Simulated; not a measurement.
# Ni4Cu4Tb3, r2SCAN: a self-consistent calculation at fixed positions

Program: an electronic-structure code (development build), plane waves with its own PAW datasets. The cell is a known structure type with other elements put in, then strained and with its atoms displaced. It was generated, and needn't be a real material.

## Input

Lengths are in Å, energies in eV and positions fractional. Keys for the starting density, mixing and convergence are left out.

```yaml
crystal:
  lattice:
    - [-0.002425, 0.002203, 3.845433]
    - [-0.00529, -6.110779, -0.003487]
    - [6.403033, 3.059834, -1.924998]
  atoms:
    - { symbol: Ni, position: [0.215268, 0.71135, 0.425699] }
    - { symbol: Ni, position: [0.786868, 0.285361, 0.566833] }
    - { symbol: Cu, position: [0.333904, 0.149676, 0.6622] }
    - { symbol: Cu, position: [0.673907, 0.84805, 0.333315] }
    - { symbol: Cu, position: [0.324609, 0.510053, 0.662508] }
    - { symbol: Cu, position: [0.663207, 0.485799, 0.34158] }
    - { symbol: Ni, position: [0.494113, 0.826344, 0.00076] }
    - { symbol: Ni, position: [0.503881, 0.170801, 0.00806] }
    - { symbol: Tb, position: [0.125853, 0.127688, 0.249034] }
    - { symbol: Tb, position: [0.880874, 0.885891, 0.753317] }
    - { symbol: Tb, position: [0.009256, 0.494316, 0.00207] }
kpoints:
  mp_grid: { grid: [5, 3, 3], shift: [0.5, 0.0, 0.0] }
magnetization:
  spin_polarized: false
scf:
  occupations: { method: fermi_dirac }
  lower_state_search: standard
hamiltonian:
  pseudopotentials: { kind: paw }
  xc: r2scan
basis:
  ecutwfc: 500
```

## Result

- Free energy: -79760.0234 eV per cell, -7250.9112 eV per atom (its zero depends on the PAW datasets)
- Energy extrapolated to zero smearing: -79759.8475 eV per cell
- Valence electrons: 205
- k-points at the start of the run: 23
- Spin: not polarised

Electrons near each atom are the smooth valence density's integral over a sphere (radii in Å: Ni 1.38, Cu 1.40, Tb 1.40). The spheres may overlap, only waves up to 11 Å⁻¹ are summed, and the values aren't ionic charges.

| Atom | Electrons |
|---|---|
| Ni 1 | 18.11 |
| Ni 2 | 18.12 |
| Cu 3 | 19.12 |
| Cu 4 | 19.12 |
| Cu 5 | 19.13 |
| Cu 6 | 19.15 |
| Ni 7 | 18.28 |
| Ni 8 | 18.31 |
| Tb 9 | 17.12 |
| Tb 10 | 17.06 |
| Tb 11 | 17.01 |

Long-wave Fourier components of the smooth valence density, as its integral over the cell times exp(-iG·r), in electrons:

| h k l | d, Å | Re | Im |
|---|---|---|---|
| 0 0 1 | 6.399 | -16.9 | -1.88 |
| 0 1 -1 | 5.518 | 1.61 | -0.11 |
| 0 1 0 | 5.511 | 0.66 | -1.82 |
| 1 0 -1 | 3.684 | -22.4 | -2.24 |
| 1 0 0 | 3.682 | -21.3 | -1.65 |
| 0 1 -2 | 3.501 | 26.2 | 0.16 |
| 0 1 1 | 3.495 | 27.9 | 1.22 |
| 1 -1 0 | 3.256 | -4.48 | 2.11 |
| 1 1 -1 | 3.253 | -4.55 | -0.87 |
| 0 0 2 | 3.200 | 6.44 | -0.75 |
| 0 2 -1 | 3.055 | 9.44 | -2.35 |
| 1 -1 -1 | 2.902 | -12.3 | 1.53 |
| 1 1 -2 | 2.902 | -11.9 | -4.96 |
| 1 -1 1 | 2.902 | -13.2 | 1.14 |

This state isn't known to be the ground state.
